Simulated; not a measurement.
# Ge2In2, RPBE: a self-consistent calculation at fixed positions

Program: an electronic-structure code (development build), plane waves with its own PAW datasets. The cell is a known structure type with other elements put in, then strained and with its atoms displaced. It was generated, and needn't be a real material.

## Input

Lengths are in Å, energies in eV and positions fractional. Keys for the starting density, mixing and convergence are left out.

```yaml
crystal:
  lattice:
    - [4.679805, -0.041524, -0.008799]
    - [-0.041524, 4.540822, 0.000906]
    - [-0.008438, 0.000869, 4.428992]
  atoms:
    - { symbol: Ge, position: [0.947019, 0.45867, 0.550705] }
    - { symbol: Ge, position: [0.476476, 0.979868, 0.471294] }
    - { symbol: In, position: [0.026991, 0.979264, 0.980497] }
    - { symbol: In, position: [0.518595, 0.521759, 0.024931] }
kpoints:
  mp_grid: { grid: [4, 4, 4], shift: [0.0, 0.5, 0.0] }
magnetization:
  spin_polarized: false
scf:
  occupations: { method: cold, width: 0.0713 }
  lower_state_search: "off"
hamiltonian:
  pseudopotentials: { kind: paw }
  xc: rpbe
basis:
  ecutwfc: 420
```

## Result

- Free energy: -19812.9408 eV per cell, -4953.2352 eV per atom (its zero depends on the PAW datasets)
- Energy extrapolated to zero smearing: -19812.9414 eV per cell
- Valence electrons: 54
- k-points at the start of the run: 32
- Spin: not polarised

Electrons near each atom are the smooth valence density's integral over a sphere (radii in Å: Ge 1.40, In 1.40). The spheres may overlap, only waves up to 11 Å⁻¹ are summed, and the values aren't ionic charges.

| Atom | Electrons |
|---|---|
| Ge 1 | 12.61 |
| Ge 2 | 12.60 |
| In 3 | 11.39 |
| In 4 | 11.40 |

Long-wave Fourier components of the smooth valence density, as its integral over the cell times exp(-iG·r), in electrons:

| h k l | d, Å | Re | Im |
|---|---|---|---|
| 1 0 0 | 4.679 | -0.59 | 1.58 |
| 0 1 0 | 4.540 | 0.30 | 1.12 |
| 0 0 1 | 4.429 | -2.80 | 1.21 |
| 1 -1 0 | 3.288 | -4.30 | -3.19 |
| 1 1 0 | 3.229 | -2.19 | -10.6 |
| 1 0 -1 | 3.223 | 1.72 | -9.03 |
| 1 0 1 | 3.211 | -0.26 | 4.87 |
| 0 1 1 | 3.171 | 0.55 | 0.68 |
| 0 1 -1 | 3.170 | -1.60 | 5.85 |
| 1 -1 -1 | 2.644 | 29.6 | 0.42 |
| 1 -1 1 | 2.636 | 30.4 | -2.46 |
| 1 1 -1 | 2.612 | 27.2 | 6.08 |
| 1 1 1 | 2.607 | 29.0 | 4.17 |
| 2 0 0 | 2.340 | 25.5 | 4.17 |

This state isn't known to be the ground state.
